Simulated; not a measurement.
# CH4, a composed functional: a self-consistent calculation at fixed positions

Program: an electronic-structure code (development build), plane waves with its own PAW datasets. The system is an isolated atom, molecule or cluster in a periodic box.

## Input

Lengths are in Å, energies in eV and positions fractional. Keys for the starting density, mixing and convergence are left out.

```yaml
crystal:
  lattice:
    - [9.984296, 0.0, 0.0]
    - [0.0, 10.055765, 0.0]
    - [0.0, 0.0, 10.259441]
  atoms:
    - { symbol: C, position: [0.504853229, 0.513448545, 0.481863325] }
    - { symbol: H, position: [0.565602976, 0.576617097, 0.414977681] }
    - { symbol: H, position: [0.426413544, 0.572784725, 0.517860287] }
    - { symbol: H, position: [0.493280286, 0.423382903, 0.471513817] }
    - { symbol: H, position: [0.573586456, 0.522996045, 0.585022319] }
kpoints:
  mp_grid: { grid: [1, 1, 1], shift: [0, 0, 0] }
magnetization:
  spin_polarized: false
scf:
  occupations: { method: fermi_dirac }
hamiltonian:
  pseudopotentials: { kind: paw }
  xc:
    exchange: pbe
    correlation: pbe
    exx: { coeff: 0.362, omega: 0.282 }
basis:
  ecutwfc: 420
```

## Result

- Free energy: -314.6400 eV per cell, -62.9280 eV per atom (its zero depends on the PAW datasets)
- Valence electrons: 8
- k-points at the start of the run: 1
- Spin: not polarised

Electrons near each atom are the smooth valence density's integral over a sphere (radii in Å: C 1.06, H 0.66). The spheres may overlap, only waves up to 11 Å⁻¹ are summed, and the values aren't ionic charges.

| Atom | Electrons |
|---|---|
| C 1 | 4.65 |
| H 2 | 0.84 |
| H 3 | 0.92 |
| H 4 | 1.12 |
| H 5 | 0.71 |

Long-wave Fourier components of the smooth valence density, as its integral over the cell times exp(-iG·r), in electrons:

| h k l | d, Å | Re | Im |
|---|---|---|---|
| 0 0 1 | 10.259 | -7.36 | -0.50 |
| 0 1 0 | 10.056 | -7.35 | 0.88 |
| 1 0 0 | 9.984 | -7.37 | 0.46 |
| 0 1 1 | 7.181 | 6.84 | -0.34 |
| 0 1 -1 | 7.181 | 6.70 | -1.20 |
| 1 0 1 | 7.155 | 6.81 | 0.15 |
| 1 0 -1 | 7.155 | 6.78 | -0.85 |
| 1 1 0 | 7.085 | 6.71 | -1.20 |
| 1 -1 0 | 7.085 | 6.85 | 0.31 |
| 1 1 1 | 5.830 | -6.27 | 0.64 |
| 1 1 -1 | 5.830 | -6.16 | 1.37 |
| 1 -1 1 | 5.830 | -6.24 | -0.82 |
| 1 -1 -1 | 5.830 | -6.36 | 0.17 |
| 0 0 2 | 5.130 | 5.75 | 0.87 |

This state isn't known to be the ground state.
